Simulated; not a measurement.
# ZrAu2Cl6, r2SCAN: a self-consistent calculation at fixed positions

Program: an electronic-structure code (development build), plane waves with its own PAW datasets. The cell is a known structure type with other elements put in, at an estimated volume. It was generated, and needn't be a real material.

## Input

Lengths are in Å, energies in eV and positions fractional. Keys for the starting density, mixing and convergence are left out.

```yaml
crystal:
  lattice:
    - [0.0, 4.785971, 4.785971]
    - [4.785971, 0.0, 4.785971]
    - [4.785971, 4.785971, 0.0]
  atoms:
    - { symbol: Zr, position: [0.0, 0.0, 0.0] }
    - { symbol: Au, position: [0.25, 0.25, 0.25] }
    - { symbol: Au, position: [0.75, 0.75, 0.75] }
    - { symbol: Cl, position: [0.76, 0.24, 0.24] }
    - { symbol: Cl, position: [0.24, 0.76, 0.24] }
    - { symbol: Cl, position: [0.24, 0.76, 0.76] }
    - { symbol: Cl, position: [0.76, 0.24, 0.76] }
    - { symbol: Cl, position: [0.24, 0.24, 0.76] }
    - { symbol: Cl, position: [0.76, 0.76, 0.24] }
kpoints:
  mp_grid: { grid: [3, 3, 3], shift: [0.0, 0.0, 0.0] }
magnetization:
  spin_polarized: false
scf:
  occupations: { method: fermi_dirac }
  lower_state_search: "off"
hamiltonian:
  pseudopotentials: { kind: paw }
  xc: r2scan
basis:
  ecutwfc: 500
```

## Result

- Free energy: -37029.5171 eV per cell, -4114.3908 eV per atom (its zero depends on the PAW datasets)
- Energy extrapolated to zero smearing: -37029.5120 eV per cell
- Valence electrons: 92
- k-points at the start of the run: 4
- Spin: not polarised

Electrons near each atom are the smooth valence density's integral over a sphere (radii in Å: Zr 1.40, Au 1.40, Cl 1.28). The spheres may overlap, only waves up to 11 Å⁻¹ are summed, and the values aren't ionic charges.

| Atom | Electrons |
|---|---|
| Zr 1 | 10.63 |
| Au 2 | 17.39 |
| Au 3 | 17.39 |
| Cl 4 | 6.31 |
| Cl 5 | 6.31 |
| Cl 6 | 6.31 |
| Cl 7 | 6.31 |
| Cl 8 | 6.31 |
| Cl 9 | 6.31 |

Long-wave Fourier components of the smooth valence density, as its integral over the cell times exp(-iG·r), in electrons:

| h k l | d, Å | Re | Im |
|---|---|---|---|
| 0 0 1 | 5.526 | 11.4 | 0.00 |
| 0 1 0 | 5.526 | 11.4 | 0.00 |
| 1 0 0 | 5.526 | 11.4 | 0.00 |
| 1 1 1 | 5.526 | 11.4 | 0.00 |
| 0 1 1 | 4.786 | -11.3 | 0.00 |
| 1 0 1 | 4.786 | -11.3 | 0.00 |
| 1 1 0 | 4.786 | -11.3 | 0.00 |
| 0 1 -1 | 3.384 | 24.3 | 0.00 |
| 1 0 -1 | 3.384 | 24.3 | 0.00 |
| 1 1 2 | 3.384 | 24.3 | 0.00 |
| 1 2 1 | 3.384 | 24.3 | 0.00 |
| 1 -1 0 | 3.384 | 24.3 | 0.00 |
| 2 1 1 | 3.384 | 24.3 | 0.00 |
| 0 1 2 | 2.886 | 5.16 | 0.00 |

This state isn't known to be the ground state.
